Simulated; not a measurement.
# Y2F2O2, PBE: a self-consistent calculation at fixed positions

Program: an electronic-structure code (development build), plane waves with its own PAW datasets. The cell is strained, with displaced atoms. It was generated, and needn't be a real material.

## Input

Lengths are in Å, energies in eV and positions fractional. Keys for the starting density, mixing and convergence are left out.

```yaml
crystal:
  lattice:
    - [3.843023, -0.008278, 0.051788]
    - [-1.928681, 3.33026, -0.027811]
    - [-1.83802, 1.109175, 6.366548]
  atoms:
    - { symbol: "Y", position: [0.218862, 0.75677, 0.725087] }
    - { symbol: "Y", position: [0.81462, 0.27204, 0.256093] }
    - { symbol: F, position: [0.370417, 0.641058, 0.121075] }
    - { symbol: F, position: [0.593914, 0.36505, 0.869026] }
    - { symbol: O, position: [0.083104, 0.893916, 0.348316] }
    - { symbol: O, position: [0.858432, 0.081784, 0.637723] }
kpoints:
  mp_grid: { grid: [6, 6, 3], shift: [0.5, 0.5, 0.5] }
magnetization:
  spin_polarized: false
scf:
  occupations: { method: fermi_dirac }
  lower_state_search: "off"
hamiltonian:
  pseudopotentials: { kind: paw }
  xc: pbe
basis:
  ecutwfc: 420
```

## Result

- Free energy: -10460.9564 eV per cell, -1743.4927 eV per atom (its zero depends on the PAW datasets)
- Energy extrapolated to zero smearing: -10460.9564 eV per cell
- Valence electrons: 48
- k-points at the start of the run: 54
- Spin: not polarised

Electrons near each atom are the smooth valence density's integral over a sphere (radii in Å: Y 1.40, F 0.96, O 0.95). The spheres may overlap, only waves up to 11 Å⁻¹ are summed, and the values aren't ionic charges.

| Atom | Electrons |
|---|---|
| Y 1 | 8.92 |
| Y 2 | 9.05 |
| F 3 | 6.77 |
| F 4 | 6.75 |
| O 5 | 5.74 |
| O 6 | 5.72 |

Long-wave Fourier components of the smooth valence density, as its integral over the cell times exp(-iG·r), in electrons:

| h k l | d, Å | Re | Im |
|---|---|---|---|
| 0 0 1 | 6.391 | 0.49 | -0.13 |
| 1 0 0 | 3.285 | 2.00 | 0.05 |
| 0 1 0 | 3.278 | 0.10 | 0.81 |
| 1 -1 -1 | 3.271 | -4.12 | -0.33 |
| 0 0 2 | 3.196 | -13.6 | -1.52 |
| 1 -1 0 | 3.172 | -8.24 | 0.42 |
| 0 1 1 | 3.141 | -10.7 | 0.27 |
| 1 0 -1 | 3.116 | -11.1 | 1.74 |
| 1 0 1 | 2.759 | -9.86 | -3.85 |
| 0 1 -1 | 2.734 | -9.27 | -1.17 |
| 1 -1 -2 | 2.707 | -9.70 | -2.14 |
| 1 -1 1 | 2.546 | 2.51 | 0.15 |
| 0 1 2 | 2.511 | 3.78 | -0.57 |
| 1 0 -2 | 2.483 | -0.88 | -0.11 |

This state isn't known to be the ground state.
